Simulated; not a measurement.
# Ru2PdO3, r2SCAN with spin-orbit coupling: a self-consistent calculation at fixed positions

Program: an electronic-structure code (development build), plane waves with its own PAW datasets. The cell is a known structure type with other elements put in, at an estimated volume. It was generated, and needn't be a real material.

## Input

Lengths are in Å, energies in eV and positions fractional. Keys for the starting density, mixing and convergence are left out.

```yaml
crystal:
  lattice:
    - [0.0, 0.0, 3.145954]
    - [0.0, -3.345887, 0.0]
    - [5.467819, 1.672943, -1.572977]
  atoms:
    - { symbol: Ru, position: [0.3539, 0.3539, 0.7078], spin: 2, spin_axis: [0.92199, 0.28209, -0.26524] }
    - { symbol: Ru, position: [0.6461, 0.6461, 0.2922], spin: -2, spin_axis: [0.92199, 0.28209, -0.26524] }
    - { symbol: Pd, position: [0.0, 0.0, 0.0], spin: 1, spin_axis: [0.92199, 0.28209, -0.26524] }
    - { symbol: O, position: [0.0, 0.5, 0.0] }
    - { symbol: O, position: [0.1519, 0.1519, 0.3038] }
    - { symbol: O, position: [0.8481, 0.8481, 0.6962] }
kpoints:
  mp_grid: { grid: [6, 6, 4], shift: [0.5, 0.0, 0.0] }
magnetization:
  noncollinear: true
  spin_orbit: true
scf:
  occupations: { method: gaussian, width: 0.0379 }
hamiltonian:
  pseudopotentials: { kind: paw_fr }
  xc: r2scan
basis:
  ecutwfc: 500
```

## Result

- Free energy: -20435.6124 eV per cell, -3405.9354 eV per atom (its zero depends on the PAW datasets)
- Energy extrapolated to zero smearing: -20435.6107 eV per cell
- Valence electrons: 68
- k-points at the start of the run: 144
- Spin: spinor wavefunctions
- Total spin moment of the cell: about (0.0, 0.0, 0.0) μB

Electrons near each atom are the smooth valence density's integral over a sphere (radii in Å: Ru 1.40, Pd 1.40, O 0.95). The spheres may overlap, only waves up to 11 Å⁻¹ are summed, and the values aren't ionic charges. The spin moments are the program's own, under a smooth weight round each atom that overlaps its neighbours', so an atom can show some of a neighbour's spin and they needn't add up to the total.

| Atom | Electrons | Spin moment (x, y, z), μB |
|---|---|---|
| Ru 1 | 15.05 | 1.89, 0.58, -0.54 |
| Ru 2 | 15.05 | -1.89, -0.58, 0.54 |
| Pd 3 | 21.04 | 0.00, 0.00, 0.00 |
| O 4 | 6.32 | 0.00, 0.00, 0.00 |
| O 5 | 6.01 | -0.17, -0.05, 0.05 |
| O 6 | 6.01 | 0.17, 0.05, -0.05 |

Long-wave Fourier components of the smooth valence density, as its integral over the cell times exp(-iG·r), in electrons:

| h k l | d, Å | Re | Im |
|---|---|---|---|
| 0 0 1 | 5.468 | 10.3 | 0.00 |
| 0 1 0 | 3.200 | 0.53 | 0.00 |
| 0 1 -1 | 3.200 | 0.53 | 0.00 |
| 1 0 0 | 3.023 | 9.24 | 0.00 |
| 1 0 -1 | 3.023 | 9.24 | 0.00 |
| 0 0 2 | 2.734 | -6.85 | 0.00 |
| 0 1 1 | 2.465 | 13.1 | 0.00 |
| 0 1 -2 | 2.465 | 13.1 | 0.00 |
| 1 0 1 | 2.382 | 19.8 | 0.00 |
| 1 0 -2 | 2.382 | 19.8 | 0.00 |
| 1 1 -1 | 2.292 | 26.8 | 0.00 |
| 1 -1 0 | 2.292 | 26.8 | 0.00 |
| 1 1 0 | 2.114 | -0.83 | 0.00 |
| 1 -1 -1 | 2.114 | -0.83 | 0.00 |

This state isn't known to be the ground state.
